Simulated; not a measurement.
# Ge2Fe2Dy, a composed functional: a self-consistent calculation at fixed positions

Program: an electronic-structure code (development build), plane waves with its own PAW datasets. The cell matches entry 1525172 of the Crystallography Open Database, at 1.042 times its volume per atom.

## Input

Lengths are in Å, energies in eV and positions fractional. Keys for the starting density, mixing and convergence are left out.

```yaml
crystal:
  lattice:
    - [0.0, 4.011785, 0.0]
    - [4.011785, 0.0, 0.0]
    - [2.005892, 2.005892, -5.296834]
  atoms:
    - { symbol: Ge, position: [0.38, 0.38, 0.24] }
    - { symbol: Ge, position: [0.62, 0.62, 0.76] }
    - { symbol: Fe, position: [0.75, 0.25, 0.5] }
    - { symbol: Fe, position: [0.25, 0.75, 0.5] }
    - { symbol: Dy, position: [0.0, 0.0, 0.0] }
kpoints:
  mp_grid: { grid: [5, 5, 4], shift: [0.0, 0.0, 0.5] }
magnetization:
  spin_polarized: false
scf:
  occupations: { method: fermi_dirac, width: 0.0126 }
  lower_state_search: "off"
hamiltonian:
  pseudopotentials: { kind: paw }
  xc: { exchange: { pbe: 0.25, slater: 0.75 }, correlation: pbe }
basis:
  ecutwfc: 420
```

## Result

- Free energy: -27631.5235 eV per cell, -5526.3047 eV per atom (its zero depends on the PAW datasets)
- Energy extrapolated to zero smearing: -27631.5003 eV per cell
- Valence electrons: 80
- k-points at the start of the run: 30
- Spin: not polarised

Electrons near each atom are the smooth valence density's integral over a sphere (radii in Å: Ge 1.40, Fe 1.40, Dy 1.40). The spheres may overlap, only waves up to 11 Å⁻¹ are summed, and the values aren't ionic charges.

| Atom | Electrons |
|---|---|
| Ge 1 | 13.31 |
| Ge 2 | 13.31 |
| Fe 3 | 15.76 |
| Fe 4 | 15.76 |
| Dy 5 | 17.90 |

Long-wave Fourier components of the smooth valence density, as its integral over the cell times exp(-iG·r), in electrons:

| h k l | d, Å | Re | Im |
|---|---|---|---|
| 0 0 1 | 5.297 | -10.2 | 0.00 |
| 0 1 0 | 3.752 | -1.23 | 0.00 |
| 0 1 1 | 3.752 | -1.23 | 0.00 |
| 1 0 0 | 3.752 | -1.23 | 0.00 |
| 1 0 1 | 3.752 | -1.23 | 0.00 |
| 1 1 1 | 2.837 | 8.72 | 0.00 |
| 1 -1 0 | 2.837 | 8.72 | 0.00 |
| 0 1 -1 | 2.651 | 22.9 | 0.00 |
| 1 0 -1 | 2.651 | 22.9 | 0.00 |
| 0 1 2 | 2.651 | 22.9 | 0.00 |
| 1 0 2 | 2.651 | 22.9 | 0.00 |
| 0 0 2 | 2.648 | 14.6 | 0.00 |
| 1 1 0 | 2.501 | 32.2 | 0.00 |
| 1 1 2 | 2.501 | 32.2 | 0.00 |

This state isn't known to be the ground state.
